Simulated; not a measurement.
# Bi2NdIN4, r2SCAN: a self-consistent calculation at fixed positions

Program: an electronic-structure code (development build), plane waves with its own PAW datasets. The cell is disordered. It was generated, and needn't be a real material.

## Input

Lengths are in Å, energies in eV and positions fractional. Keys for the starting density, mixing and convergence are left out.

```yaml
crystal:
  lattice:
    - [6.621019, 0.245035, 0.738363]
    - [0.863238, 5.309572, -0.806923]
    - [-1.246198, 0.813314, 4.653473]
  atoms:
    - { symbol: Bi, position: [0.223789, 0.426917, 0.694783], spin: 0.0 }
    - { symbol: Bi, position: [0.500534, 0.301698, 0.254186], spin: 0.0 }
    - { symbol: Nd, position: [0.974536, 0.965311, 0.399159], spin: 3.0 }
    - { symbol: I, position: [0.629365, 0.925779, 0.825317], spin: 0.0 }
    - { symbol: "N", position: [0.092347, 0.437096, 0.169127], spin: 0.0 }
    - { symbol: "N", position: [0.221504, 0.073757, 0.002354], spin: 0.0 }
    - { symbol: "N", position: [0.377065, 0.727372, 0.033598], spin: 0.0 }
    - { symbol: "N", position: [0.409408, 0.738166, 0.456371], spin: 0.0 }
  symmetry: { detect: false, time_reversal: true }
kpoints:
  mp_grid: { grid: [3, 4, 4], shift: [0.5, 0.5, 0.0] }
magnetization:
  spin_polarized: true
scf:
  occupations: { method: fermi_dirac }
  lower_state_search: "off"
hamiltonian:
  pseudopotentials: { kind: paw }
  xc: r2scan
basis:
  ecutwfc: 500
```

## Result

- Free energy: -41223.3891 eV per cell, -5152.9236 eV per atom (its zero depends on the PAW datasets)
- Energy extrapolated to zero smearing: -41223.2947 eV per cell
- Valence electrons: 81
- k-points at the start of the run: 24
- Spin: collinear
- Total spin moment of the cell: about 4.4 μB

Electrons near each atom are the smooth valence density's integral over a sphere (radii in Å: Bi 1.40, Nd 1.40, I 1.40, N 1.02). The spheres may overlap, only waves up to 11 Å⁻¹ are summed, and the values aren't ionic charges. The spin moments are the program's own, from other spheres that don't overlap.

| Atom | Electrons | Spin moment, μB |
|---|---|---|
| Bi 1 | 12.78 | 0.01 |
| Bi 2 | 12.73 | -0.01 |
| Nd 3 | 11.43 | 3.45 |
| I 4 | 15.11 | 0.00 |
| N 5 | 4.42 | 0.57 |
| N 6 | 4.45 | -0.17 |
| N 7 | 4.41 | 0.55 |
| N 8 | 4.44 | -0.32 |

Long-wave Fourier components of the smooth valence density, as its integral over the cell times exp(-iG·r), in electrons:

| h k l | d, Å | Re | Im |
|---|---|---|---|
| 1 0 0 | 6.496 | -12.0 | -12.7 |
| 0 1 0 | 5.353 | 7.34 | -2.71 |
| 0 0 1 | 4.836 | 0.54 | -0.39 |
| 1 1 0 | 4.543 | -5.93 | 18.0 |
| 1 0 -1 | 4.170 | -7.45 | 3.44 |
| 1 -1 0 | 3.815 | 6.80 | 17.8 |
| 1 0 1 | 3.642 | -8.57 | -1.71 |
| 0 1 1 | 3.599 | -5.30 | 3.10 |
| 0 1 -1 | 3.578 | 10.8 | -2.80 |
| 1 1 -1 | 3.477 | -10.2 | 13.7 |
| 2 0 0 | 3.248 | 6.34 | -9.19 |
| 1 1 1 | 3.167 | -11.2 | -23.4 |
| 1 -1 -1 | 3.130 | 13.3 | 5.28 |
| 2 1 0 | 3.023 | 0.50 | -4.41 |

This state isn't known to be the ground state. An open f shell has many self-consistent states, and a run often ends in a higher one.
